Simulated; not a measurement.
# Br8Cd2, r2SCAN: a self-consistent calculation at fixed positions

Program: an electronic-structure code (development build), plane waves with its own PAW datasets. The cell is a known structure type with other elements put in, at an estimated volume. It was generated, and needn't be a real material.

## Input

Lengths are in Å, energies in eV and positions fractional. Keys for the starting density, mixing and convergence are left out.

```yaml
crystal:
  lattice:
    - [0.0, 7.38705, 0.0]
    - [6.48643, -3.693525, 0.0]
    - [-0.598629, 3.693525, -6.647931]
  atoms:
    - { symbol: Br, position: [0.1871, 0.2105, 0.8363] }
    - { symbol: Br, position: [0.8129, 0.7895, 0.1637] }
    - { symbol: Br, position: [0.2871, 0.7597, 0.1855] }
    - { symbol: Br, position: [0.7129, 0.2403, 0.8145] }
    - { symbol: Br, position: [0.2792, 0.7443, 0.6983] }
    - { symbol: Br, position: [0.2332, 0.2557, 0.3017] }
    - { symbol: Br, position: [0.7208, 0.2557, 0.3017] }
    - { symbol: Br, position: [0.7668, 0.7443, 0.6983] }
    - { symbol: Cd, position: [0.27974, 0.0, 0.0] }
    - { symbol: Cd, position: [0.72026, 0.0, 0.0] }
kpoints:
  mp_grid: { grid: [3, 3, 3], shift: [0.0, 0.0, 0.0] }
magnetization:
  spin_polarized: false
scf:
  occupations: { method: fermi_dirac, width: 0.0723 }
  lower_state_search: "off"
hamiltonian:
  pseudopotentials: { kind: paw }
  xc: r2scan
basis:
  ecutwfc: 500
```

## Result

- Free energy: -38881.1027 eV per cell, -3888.1103 eV per atom (its zero depends on the PAW datasets)
- Energy extrapolated to zero smearing: -38880.9350 eV per cell
- Valence electrons: 96
- k-points at the start of the run: 10
- Spin: not polarised

Electrons near each atom are the smooth valence density's integral over a sphere (radii in Å: Br 1.40, Cd 1.40). The spheres may overlap, only waves up to 11 Å⁻¹ are summed, and the values aren't ionic charges.

| Atom | Electrons |
|---|---|
| Br 1 | 5.97 |
| Br 2 | 5.97 |
| Br 3 | 6.03 |
| Br 4 | 6.03 |
| Br 5 | 5.94 |
| Br 6 | 5.94 |
| Br 7 | 5.94 |
| Br 8 | 5.94 |
| Cd 9 | 18.83 |
| Cd 10 | 18.83 |

Long-wave Fourier components of the smooth valence density, as its integral over the cell times exp(-iG·r), in electrons:

| h k l | d, Å | Re | Im |
|---|---|---|---|
| 0 0 1 | 6.648 | 39.3 | 0.00 |
| 0 1 0 | 6.460 | 38.6 | 0.00 |
| 1 -1 1 | 5.880 | -5.71 | 0.00 |
| 1 0 0 | 5.880 | -5.71 | 0.00 |
| 1 0 1 | 5.678 | -6.28 | 0.00 |
| 1 -1 0 | 5.678 | -6.28 | 0.00 |
| 0 1 -1 | 4.856 | 36.5 | 0.00 |
| 0 1 1 | 4.438 | 32.5 | 0.00 |
| 1 -1 2 | 3.724 | -3.68 | 0.00 |
| 1 0 -1 | 3.724 | -3.68 | 0.00 |
| 2 -1 1 | 3.693 | -27.8 | 0.00 |
| 1 1 0 | 3.657 | -4.39 | 0.00 |
| 1 -2 1 | 3.657 | -4.39 | 0.00 |
| 1 0 2 | 3.572 | -4.34 | 0.00 |

This state isn't known to be the ground state.
